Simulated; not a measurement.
# Cd2H, PBE: a self-consistent calculation at fixed positions

Program: an electronic-structure code (development build), plane waves with its own PAW datasets. The cell is a known structure type with other elements put in, then strained and with its atoms displaced. It was generated, and needn't be a real material.

## Input

Lengths are in Å, energies in eV and positions fractional. Keys for the starting density, mixing and convergence are left out.

```yaml
crystal:
  lattice:
    - [0.009134, 3.572925, -0.01528]
    - [3.561067, 0.009134, 0.022272]
    - [1.756528, 1.810633, -4.619178]
  atoms:
    - { symbol: Cd, position: [0.389053, 0.342907, 0.308165] }
    - { symbol: Cd, position: [0.643001, 0.744881, 0.634609] }
    - { symbol: H, position: [0.010777, 0.01232, 0.005398] }
kpoints:
  mp_grid: { grid: [5, 5, 4], shift: [0.5, 0.5, 0.0] }
magnetization:
  spin_polarized: false
scf:
  occupations: { method: fermi_dirac }
  lower_state_search: "off"
hamiltonian:
  pseudopotentials: { kind: paw }
  xc: pbe
basis:
  ecutwfc: 420
```

## Result

- Free energy: -16522.9060 eV per cell, -5507.6353 eV per atom (its zero depends on the PAW datasets)
- Energy extrapolated to zero smearing: -16522.8797 eV per cell
- Valence electrons: 41
- k-points at the start of the run: 51
- Spin: not polarised

Electrons near each atom are the smooth valence density's integral over a sphere (radii in Å: Cd 1.40, H 0.66). The spheres may overlap, only waves up to 11 Å⁻¹ are summed, and the values aren't ionic charges.

| Atom | Electrons |
|---|---|
| Cd 1 | 18.66 |
| Cd 2 | 18.67 |
| H 3 | 0.51 |

Long-wave Fourier components of the smooth valence density, as its integral over the cell times exp(-iG·r), in electrons:

| h k l | d, Å | Re | Im |
|---|---|---|---|
| 0 0 1 | 4.622 | -16.1 | -3.10 |
| 1 0 1 | 3.342 | -6.34 | -0.64 |
| 0 1 0 | 3.337 | -7.56 | 2.29 |
| 1 0 0 | 3.323 | -19.1 | 1.95 |
| 0 1 1 | 3.309 | -17.9 | 1.72 |
| 1 1 1 | 2.529 | 23.6 | -4.70 |
| 1 -1 0 | 2.516 | 21.2 | 3.65 |
| 0 1 -1 | 2.345 | 19.7 | -9.41 |
| 1 0 2 | 2.343 | 20.8 | 5.30 |
| 1 0 -1 | 2.324 | 21.0 | -5.90 |
| 0 1 2 | 2.316 | 21.9 | 1.71 |
| 0 0 2 | 2.311 | -8.78 | -3.53 |
| 1 -1 1 | 2.223 | -16.1 | -6.16 |
| 1 1 0 | 2.221 | -8.68 | 3.55 |

This state isn't known to be the ground state.
